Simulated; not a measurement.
# Ba4Au8S7, r2SCAN: a self-consistent calculation at fixed positions

Program: an electronic-structure code (development build), plane waves with its own PAW datasets. The cell is a crystal's, with a point defect. It was generated, and needn't be a real material.

## Input

Lengths are in Å, energies in eV and positions fractional. Keys for the starting density, mixing and convergence are left out.

```yaml
crystal:
  lattice:
    - [-3.470557, 9.773098, 6.743481]
    - [6.476836, -0.013011, -0.212493]
    - [3.444535, 3.367215, -6.920659]
  atoms:
    - { symbol: Ba, position: [0.178012, 0.630097, 0.937505] }
    - { symbol: Ba, position: [0.69602, 0.640906, 0.442578] }
    - { symbol: Ba, position: [0.320124, 0.337909, 0.610349] }
    - { symbol: Ba, position: [0.826897, 0.370897, 0.073692] }
    - { symbol: Au, position: [0.001146, 0.501275, 0.520371] }
    - { symbol: Au, position: [0.482806, 0.486769, 0.00415] }
    - { symbol: Au, position: [0.260469, 0.008319, 0.252035] }
    - { symbol: Au, position: [0.744395, 0.990489, 0.748564] }
    - { symbol: Au, position: [0.008344, 0.018958, 0.478949] }
    - { symbol: Au, position: [0.509348, 0.009809, 0.993569] }
    - { symbol: Au, position: [0.001179, 0.018623, 0.959801] }
    - { symbol: Au, position: [0.515506, 0.00905, 0.496625] }
    - { symbol: S, position: [0.080016, 0.366862, 0.304694] }
    - { symbol: S, position: [0.56829, 0.372132, 0.771671] }
    - { symbol: S, position: [0.693374, 0.167365, 0.417637] }
    - { symbol: S, position: [0.431475, 0.600979, 0.199135] }
    - { symbol: S, position: [0.924723, 0.607165, 0.679497] }
    - { symbol: S, position: [0.300834, 0.882094, 0.573677] }
    - { symbol: S, position: [0.814638, 0.888241, 0.073021] }
kpoints:
  mp_grid: { grid: [2, 3, 3], shift: [0.5, 0.5, 0.5] }
magnetization:
  spin_polarized: false
scf:
  occupations: { method: fermi_dirac }
  lower_state_search: "off"
hamiltonian:
  pseudopotentials: { kind: paw }
  xc: r2scan
basis:
  ecutwfc: 500
```

## Result

- Free energy: -135521.2515 eV per cell, -7132.6974 eV per atom (its zero depends on the PAW datasets)
- Energy extrapolated to zero smearing: -135521.2487 eV per cell
- Valence electrons: 234
- k-points at the start of the run: 9
- Spin: not polarised

Electrons near each atom are the smooth valence density's integral over a sphere (radii in Å: Ba 1.40, Au 1.40, S 1.32). The spheres may overlap, only waves up to 11 Å⁻¹ are summed, and the values aren't ionic charges.

| Atom | Electrons |
|---|---|
| Ba 1 | 7.28 |
| Ba 2 | 7.33 |
| Ba 3 | 7.31 |
| Ba 4 | 7.30 |
| Au 5 | 17.81 |
| Au 6 | 17.71 |
| Au 7 | 17.67 |
| Au 8 | 17.73 |
| Au 9 | 17.99 |
| Au 10 | 17.83 |
| Au 11 | 17.69 |
| Au 12 | 17.81 |
| S 13 | 5.51 |
| S 14 | 5.34 |
| S 15 | 5.43 |
| S 16 | 5.31 |
| S 17 | 5.47 |
| S 18 | 5.28 |
| S 19 | 5.30 |

Long-wave Fourier components of the smooth valence density, as its integral over the cell times exp(-iG·r), in electrons:

| h k l | d, Å | Re | Im |
|---|---|---|---|
| 1 0 0 | 11.693 | -2.16 | 4.92 |
| 0 0 1 | 7.525 | -6.00 | 3.27 |
| 1 0 -1 | 6.758 | -0.13 | -1.66 |
| 1 -1 -1 | 5.985 | 40.0 | 7.40 |
| 1 0 1 | 5.971 | -47.3 | 2.80 |
| 2 0 0 | 5.846 | 48.2 | 1.50 |
| 0 1 1 | 5.744 | -5.62 | 0.88 |
| 0 1 0 | 5.693 | 43.6 | -6.45 |
| 1 -1 0 | 5.631 | -3.47 | 2.94 |
| 2 -1 -1 | 4.991 | -0.27 | 4.27 |
| 2 0 -1 | 4.953 | 2.46 | 4.80 |
| 1 1 0 | 4.724 | -2.63 | 6.25 |
| 2 -1 0 | 4.620 | -2.84 | 2.49 |
| 1 1 1 | 4.596 | -0.20 | 6.85 |

This state isn't known to be the ground state.
